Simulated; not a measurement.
# Hg2CuHfSb2Ca4, a composed functional: a self-consistent calculation at fixed positions

Program: an electronic-structure code (development build), plane waves with its own PAW datasets. The cell is a stack of two films. It was generated, and needn't be a real material.

## Input

Lengths are in Å, energies in eV and positions fractional. Keys for the starting density, mixing and convergence are left out.

```yaml
crystal:
  lattice:
    - [4.834098, -0.076896, 0.057014]
    - [0.076896, -4.7258, 0.00146]
    - [0.145105, -0.003715, 12.160479]
  atoms:
    - { symbol: Hg, position: [0.5131, 0.76738, 0.082133] }
    - { symbol: Hg, position: [0.506164, 0.281616, 0.227448] }
    - { symbol: Cu, position: [0.026651, 0.277073, 0.084509] }
    - { symbol: Hf, position: [0.991086, 0.772069, 0.220973] }
    - { symbol: Sb, position: [0.753383, 0.793932, 0.709158] }
    - { symbol: Ca, position: [0.256387, 0.299896, 0.679831] }
    - { symbol: Ca, position: [0.767315, 0.819143, 0.475881] }
    - { symbol: Ca, position: [0.74343, 0.304078, 0.885398] }
    - { symbol: Ca, position: [0.268086, 0.791425, 0.885232] }
    - { symbol: Sb, position: [0.280036, 0.286318, 0.429468] }
kpoints:
  mp_grid: { grid: [4, 4, 2], shift: [0.5, 0.5, 0.0] }
magnetization:
  spin_polarized: false
scf:
  occupations: { method: gaussian, width: 0.0754 }
  lower_state_search: "off"
hamiltonian:
  pseudopotentials: { kind: paw }
  xc:
    exchange: { pbe: { weight: 1.0, kappa: 0.494, mu: 0.2766 } }
    correlation: { pbe: { weight: 1.0, beta: 0.0545 } }
basis:
  ecutwfc: 420
```

## Result

- Free energy: -70558.8898 eV per cell, -7055.8890 eV per atom (its zero depends on the PAW datasets)
- Energy extrapolated to zero smearing: -70558.8785 eV per cell
- Valence electrons: 155
- k-points at the start of the run: 16
- Spin: not polarised

Electrons near each atom are the smooth valence density's integral over a sphere (radii in Å: Hg 1.40, Cu 1.40, Hf 1.40, Sb 1.40, Ca 1.40). The spheres may overlap, only waves up to 11 Å⁻¹ are summed, and the values aren't ionic charges.

| Atom | Electrons |
|---|---|
| Hg 1 | 18.70 |
| Hg 2 | 18.64 |
| Cu 3 | 18.30 |
| Hf 4 | 23.68 |
| Sb 5 | 13.30 |
| Ca 6 | 8.45 |
| Ca 7 | 8.46 |
| Ca 8 | 8.51 |
| Ca 9 | 8.56 |
| Sb 10 | 13.19 |

Long-wave Fourier components of the smooth valence density, as its integral over the cell times exp(-iG·r), in electrons:

| h k l | d, Å | Re | Im |
|---|---|---|---|
| 0 0 1 | 12.158 | 24.4 | -35.5 |
| 0 0 2 | 6.079 | -19.1 | -27.5 |
| 1 0 0 | 4.831 | 2.93 | 0.58 |
| 0 1 0 | 4.724 | -0.51 | 4.56 |
| 1 0 1 | 4.527 | -5.12 | -3.09 |
| 1 0 -1 | 4.454 | 9.70 | 7.69 |
| 0 1 1 | 4.403 | -5.67 | 7.16 |
| 0 1 -1 | 4.403 | 2.11 | 2.93 |
| 0 0 3 | 4.053 | -19.1 | -12.2 |
| 1 0 2 | 3.827 | 0.74 | -14.0 |
| 1 0 -2 | 3.739 | -10.2 | -1.24 |
| 0 1 2 | 3.730 | 7.54 | -10.7 |
| 0 1 -2 | 3.730 | -8.33 | -9.57 |
| 1 1 0 | 3.433 | -21.0 | 12.1 |

This state isn't known to be the ground state.
